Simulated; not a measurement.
# F12Ti2Ag2Te, a composed functional +U: a self-consistent calculation at fixed positions

Program: an electronic-structure code (development build), plane waves with its own PAW datasets. The cell is a crystal's, with a point defect. It was generated, and needn't be a real material.

## Input

Lengths are in Å, energies in eV and positions fractional. Keys for the starting density, mixing and convergence are left out.

```yaml
crystal:
  lattice:
    - [8.055219, 4.709933, 0.020849]
    - [-2.510136, 4.69038, 0.070643]
    - [-0.157693, -3.039355, 4.923495]
  atoms:
    - { symbol: F, position: [0.287606, 0.183907, 0.721685], spin: 0.0 }
    - { symbol: F, position: [0.765397, 0.698515, 0.723485], spin: 0.0 }
    - { symbol: F, position: [0.19765, 0.362427, 0.263144], spin: 0.0 }
    - { symbol: F, position: [0.694941, 0.872675, 0.285096], spin: 0.0 }
    - { symbol: Ti, position: [0.264459, 0.716679, 0.490407], spin: 1.0 }
    - { symbol: Ti, position: [0.734867, 0.276598, 0.482433], spin: 1.0 }
    - { symbol: F, position: [0.146619, 0.740194, 0.706651], spin: 0.0 }
    - { symbol: F, position: [0.622838, 0.206976, 0.671287], spin: 0.0 }
    - { symbol: F, position: [0.380817, 0.76619, 0.295545], spin: 0.0 }
    - { symbol: F, position: [0.853025, 0.230458, 0.237787], spin: 0.0 }
    - { symbol: F, position: [0.433686, 0.648792, 0.734807], spin: 0.0 }
    - { symbol: F, position: [0.898269, 0.190297, 0.755667], spin: 0.0 }
    - { symbol: F, position: [0.052887, 0.752021, 0.296769], spin: 0.0 }
    - { symbol: F, position: [0.56133, 0.295983, 0.270841], spin: 0.0 }
    - { symbol: Ag, position: [0.976752, 0.03841, 0.010039], spin: 0.0 }
    - { symbol: Ag, position: [0.488088, 0.475227, 0.9585], spin: 0.0 }
    - { symbol: Te, position: [0.350649, 0.058645, 0.133347], spin: 0.0 }
kpoints:
  mp_grid: { grid: [2, 4, 4], shift: [0.5, 0.0, 0.0] }
magnetization:
  spin_polarized: true
scf:
  occupations: { method: gaussian, width: 0.0228 }
hamiltonian:
  pseudopotentials: { kind: paw }
  xc: { exchange: { pbe: 0.41, slater: 0.59 }, correlation: lda }
  hubbard:
    projectors: all-electron-ortho-atomic
    sites: [{ species: Ti, l: d, u_eff: 4.53 }]
basis:
  ecutwfc: 420
```

## Result

- Free energy: -36577.8812 eV per cell, -2151.6401 eV per atom (its zero depends on the PAW datasets)
- Energy extrapolated to zero smearing: -36577.8812 eV per cell
- Valence electrons: 162
- k-points at the start of the run: 16
- Spin: collinear
- Total spin moment of the cell: about 0.0 μB

Electrons near each atom are the smooth valence density's integral over a sphere (radii in Å: F 0.96, Ti 1.40, Ag 1.40, Te 1.40). The spheres may overlap, only waves up to 11 Å⁻¹ are summed, and the values aren't ionic charges. The spin moments are the program's own, from other spheres that don't overlap.

| Atom | Electrons | Spin moment, μB |
|---|---|---|
| F 1 | 6.66 | -0.04 |
| F 2 | 6.65 | 0.00 |
| F 3 | 6.80 | -0.06 |
| F 4 | 6.68 | 0.00 |
| Ti 5 | 12.15 | 0.49 |
| Ti 6 | 11.89 | -0.01 |
| F 7 | 6.71 | -0.04 |
| F 8 | 6.72 | 0.00 |
| F 9 | 6.78 | -0.03 |
| F 10 | 6.76 | 0.01 |
| F 11 | 6.83 | -0.03 |
| F 12 | 6.73 | 0.01 |
| F 13 | 6.65 | 0.01 |
| F 14 | 6.82 | -0.01 |
| Ag 15 | 18.21 | 0.05 |
| Ag 16 | 18.34 | -0.02 |
| Te 17 | 13.89 | -0.16 |

Long-wave Fourier components of the smooth valence density, as its integral over the cell times exp(-iG·r), in electrons:

| h k l | d, Å | Re | Im |
|---|---|---|---|
| 1 0 0 | 8.893 | -13.9 | -8.47 |
| 1 0 -1 | 5.022 | 5.87 | -3.86 |
| 0 0 1 | 4.960 | 7.76 | -7.84 |
| 0 1 0 | 4.756 | 8.24 | -10.8 |
| 0 1 -1 | 4.615 | 13.8 | 0.35 |
| 2 0 0 | 4.446 | 0.07 | 16.6 |
| 1 1 -1 | 4.437 | 2.71 | -19.1 |
| 1 -1 0 | 4.384 | 3.54 | -0.02 |
| 1 1 0 | 4.026 | 46.1 | 4.40 |
| 2 0 -1 | 3.954 | 42.9 | 17.2 |
| 1 0 1 | 3.865 | -4.68 | -4.90 |
| 1 -1 1 | 3.824 | 43.7 | 12.2 |
| 2 1 -1 | 3.537 | -11.0 | 5.86 |
| 2 -1 0 | 3.428 | -8.66 | 14.0 |

This state isn't known to be the ground state.
